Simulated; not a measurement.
# Br4Bi2Ag2, r2SCAN: a self-consistent calculation at fixed positions

Program: an electronic-structure code (development build), plane waves with its own PAW datasets. The cell is a known structure type with other elements put in, at an estimated volume, with no exact symmetry. It was generated, and needn't be a real material.

## Input

Lengths are in Å, energies in eV and positions fractional. Keys for the starting density, mixing and convergence are left out.

```yaml
crystal:
  lattice:
    - [-3.97427252, 3.97492513, 3.65021421]
    - [3.97406372, -3.97508753, 3.65016276]
    - [3.97394369, 3.9747587, -3.65039072]
  atoms:
    - { symbol: Br, position: [0.680552, 0.181126, 0.856894] }
    - { symbol: Br, position: [0.18152, 0.314797, 0.508866] }
    - { symbol: Br, position: [0.316782, 0.819043, 0.138385] }
    - { symbol: Br, position: [0.804291, 0.680547, 0.503307] }
    - { symbol: Bi, position: [0.253109, 0.252457, 0.005662] }
    - { symbol: Bi, position: [0.762499, 0.756353, 0.98955] }
    - { symbol: Ag, position: [0.249456, 0.745663, 0.502102] }
    - { symbol: Ag, position: [0.753745, 0.252788, 0.505785] }
kpoints:
  mp_grid: { grid: [4, 4, 3], shift: [0.5, 0.5, 0.5] }
magnetization:
  spin_polarized: false
scf:
  occupations: { method: fermi_dirac }
  lower_state_search: "off"
hamiltonian:
  pseudopotentials: { kind: paw }
  xc: r2scan
basis:
  ecutwfc: 500
```

## Result

- Free energy: -51202.4522 eV per cell, -6400.3065 eV per atom (its zero depends on the PAW datasets)
- Energy extrapolated to zero smearing: -51202.3781 eV per cell
- Valence electrons: 96
- k-points at the start of the run: 24
- Spin: not polarised

Electrons near each atom are the smooth valence density's integral over a sphere (radii in Å: Br 1.40, Bi 1.40, Ag 1.40). The spheres may overlap, only waves up to 11 Å⁻¹ are summed, and the values aren't ionic charges.

| Atom | Electrons |
|---|---|
| Br 1 | 6.06 |
| Br 2 | 6.05 |
| Br 3 | 6.04 |
| Br 4 | 6.04 |
| Bi 5 | 12.57 |
| Bi 6 | 12.57 |
| Ag 7 | 17.89 |
| Ag 8 | 17.93 |

Long-wave Fourier components of the smooth valence density, as its integral over the cell times exp(-iG·r), in electrons:

| h k l | d, Å | Re | Im |
|---|---|---|---|
| 1 -1 0 | 5.621 | -12.6 | 0.12 |
| 0 0 1 | 5.620 | -13.2 | 1.70 |
| 0 1 -1 | 5.377 | 1.39 | 0.24 |
| 1 0 0 | 5.377 | 0.73 | 0.10 |
| 1 0 -1 | 5.377 | 2.37 | -0.50 |
| 0 1 0 | 5.376 | -0.32 | -0.09 |
| 1 -1 1 | 3.975 | 38.4 | -1.39 |
| 1 -1 -1 | 3.974 | 38.6 | -0.79 |
| 1 1 -1 | 3.650 | -31.5 | 1.84 |
| 1 -2 1 | 3.196 | 8.95 | -0.01 |
| 2 -1 0 | 3.196 | 9.19 | 0.44 |
| 0 1 -2 | 3.196 | -6.63 | -0.15 |
| 1 0 1 | 3.196 | -9.42 | -0.13 |
| 2 -1 -1 | 3.196 | -7.28 | -0.80 |

This state isn't known to be the ground state.
